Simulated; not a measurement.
# Ni, PBE: a self-consistent calculation at fixed positions

Program: an electronic-structure code (development build), plane waves with its own PAW datasets. The system is an isolated atom, molecule or cluster in a periodic box.

## Input

Lengths are in Å, energies in eV and positions fractional. Keys for the starting density, mixing and convergence are left out.

```yaml
crystal:
  lattice:
    - [10.957289, 0.0, 0.0]
    - [0.0, 8.436123, 0.0]
    - [0.0, 0.0, 10.949824]
  atoms:
    - { symbol: Ni, position: [0.708883, 0.322599, 0.130824] }
kpoints:
  mp_grid: { grid: [1, 1, 1], shift: [0.0, 0.0, 0.0] }
magnetization:
  spin_polarized: false
scf:
  occupations: { method: methfessel_paxton, width: 0.0157 }
  lower_state_search: "off"
hamiltonian:
  pseudopotentials: { kind: paw }
  xc: pbe
basis:
  ecutwfc: 420
```

## Result

- Free energy: -5834.2352 eV per cell, -5834.2352 eV per atom (its zero depends on the PAW datasets)
- Energy extrapolated to zero smearing: -5834.2327 eV per cell
- Valence electrons: 18
- k-points at the start of the run: 1
- Spin: not polarised

Electrons near each atom are the smooth valence density's integral over a sphere (radii in Å: Ni 1.38). The spheres may overlap, only waves up to 11 Å⁻¹ are summed, and the values aren't ionic charges.

| Atom | Electrons |
|---|---|
| Ni 1 | 16.83 |

Long-wave Fourier components of the smooth valence density, as its integral over the cell times exp(-iG·r), in electrons:

| h k l | d, Å | Re | Im |
|---|---|---|---|
| 1 0 0 | 10.957 | -4.48 | 16.9 |
| 0 0 1 | 10.950 | 11.9 | -12.8 |
| 0 1 0 | 8.436 | -7.58 | -15.4 |
| 1 0 1 | 7.745 | 9.13 | 14.4 |
| 1 0 -1 | 7.745 | -15.1 | 8.05 |
| 1 1 0 | 6.684 | 16.5 | -3.30 |
| 1 -1 0 | 6.684 | -12.7 | -11.0 |
| 0 1 1 | 6.683 | -16.1 | -4.85 |
| 0 1 -1 | 6.683 | 6.01 | -15.7 |
| 1 1 1 | 5.705 | 8.59 | -14.0 |
| 1 1 -1 | 5.705 | 13.3 | 9.59 |
| 1 -1 1 | 5.705 | -16.3 | 1.76 |
| 1 -1 -1 | 5.705 | -0.56 | -16.4 |
| 2 0 0 | 5.479 | -14.2 | -8.06 |

This state isn't known to be the ground state.
